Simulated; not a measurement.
# Sr2F2Bi2S4, r2SCAN with spin-orbit coupling: a self-consistent calculation at fixed positions

Program: an electronic-structure code (development build), plane waves with its own PAW datasets. The cell is strained, with displaced atoms. It was generated, and needn't be a real material.

## Input

Lengths are in Å, energies in eV and positions fractional. Keys for the starting density, mixing and convergence are left out.

```yaml
crystal:
  lattice:
    - [4.049164, 0.000238, -0.007909]
    - [0.000238, 4.035003, -0.00158]
    - [-0.026785, -0.00535, 13.564784]
  atoms:
    - { symbol: Sr, position: [0.208167, 0.230059, 0.089062] }
    - { symbol: Sr, position: [0.784479, 0.68636, 0.890043] }
    - { symbol: F, position: [0.782062, 0.253932, 0.013509] }
    - { symbol: F, position: [0.234731, 0.79088, 0.00691] }
    - { symbol: Bi, position: [0.279159, 0.212157, 0.640014] }
    - { symbol: Bi, position: [0.708659, 0.720419, 0.369655] }
    - { symbol: S, position: [0.270814, 0.277606, 0.367466] }
    - { symbol: S, position: [0.726294, 0.727741, 0.63434] }
    - { symbol: S, position: [0.191057, 0.275133, 0.788015] }
    - { symbol: S, position: [0.757232, 0.723112, 0.187953] }
kpoints:
  mp_grid: { grid: [5, 5, 2], shift: [0.0, 0.0, 0.0] }
magnetization:
  noncollinear: true
  spin_orbit: true
scf:
  occupations: { method: fermi_dirac }
hamiltonian:
  pseudopotentials: { kind: paw_fr }
  xc: r2scan
basis:
  ecutwfc: 500
```

## Result

- Free energy: -37107.3344 eV per cell, -3710.7334 eV per atom (its zero depends on the PAW datasets)
- Energy extrapolated to zero smearing: -37107.3254 eV per cell
- Valence electrons: 88
- k-points at the start of the run: 26
- Spin: spinor wavefunctions, with every site's spin moment under 0.01 μB

Electrons near each atom are the smooth valence density's integral over a sphere (radii in Å: Sr 1.40, F 0.96, Bi 1.40, S 1.32). The spheres may overlap, only waves up to 11 Å⁻¹ are summed, and the values aren't ionic charges.

| Atom | Electrons |
|---|---|
| Sr 1 | 8.39 |
| Sr 2 | 8.03 |
| F 3 | 6.82 |
| F 4 | 6.80 |
| Bi 5 | 13.13 |
| Bi 6 | 12.78 |
| S 7 | 5.31 |
| S 8 | 5.31 |
| S 9 | 5.85 |
| S 10 | 5.37 |

Long-wave Fourier components of the smooth valence density, as the integral over the cell of the density times exp(-iG·r), in electrons:

| h k l | d, Å | Re | Im |
|---|---|---|---|
| 0 0 1 | 13.565 | 6.00 | 0.88 |
| 0 0 2 | 6.782 | 5.77 | -2.31 |
| 0 0 3 | 4.522 | 26.3 | -6.64 |
| 1 0 0 | 4.049 | 0.87 | -0.03 |
| 0 1 0 | 4.035 | -2.17 | -0.57 |
| 1 0 -1 | 3.884 | -1.11 | -1.70 |
| 1 0 1 | 3.876 | 17.3 | 1.20 |
| 0 1 -1 | 3.868 | -8.58 | -2.23 |
| 0 1 1 | 3.867 | 9.40 | 0.29 |
| 1 0 -2 | 3.483 | 18.6 | 0.40 |
| 1 0 2 | 3.471 | -14.7 | -0.66 |
| 0 1 -2 | 3.469 | 19.4 | 6.44 |
| 0 1 2 | 3.466 | -15.4 | -6.53 |
| 0 0 4 | 3.391 | -17.9 | -2.34 |

This state isn't known to be the ground state.
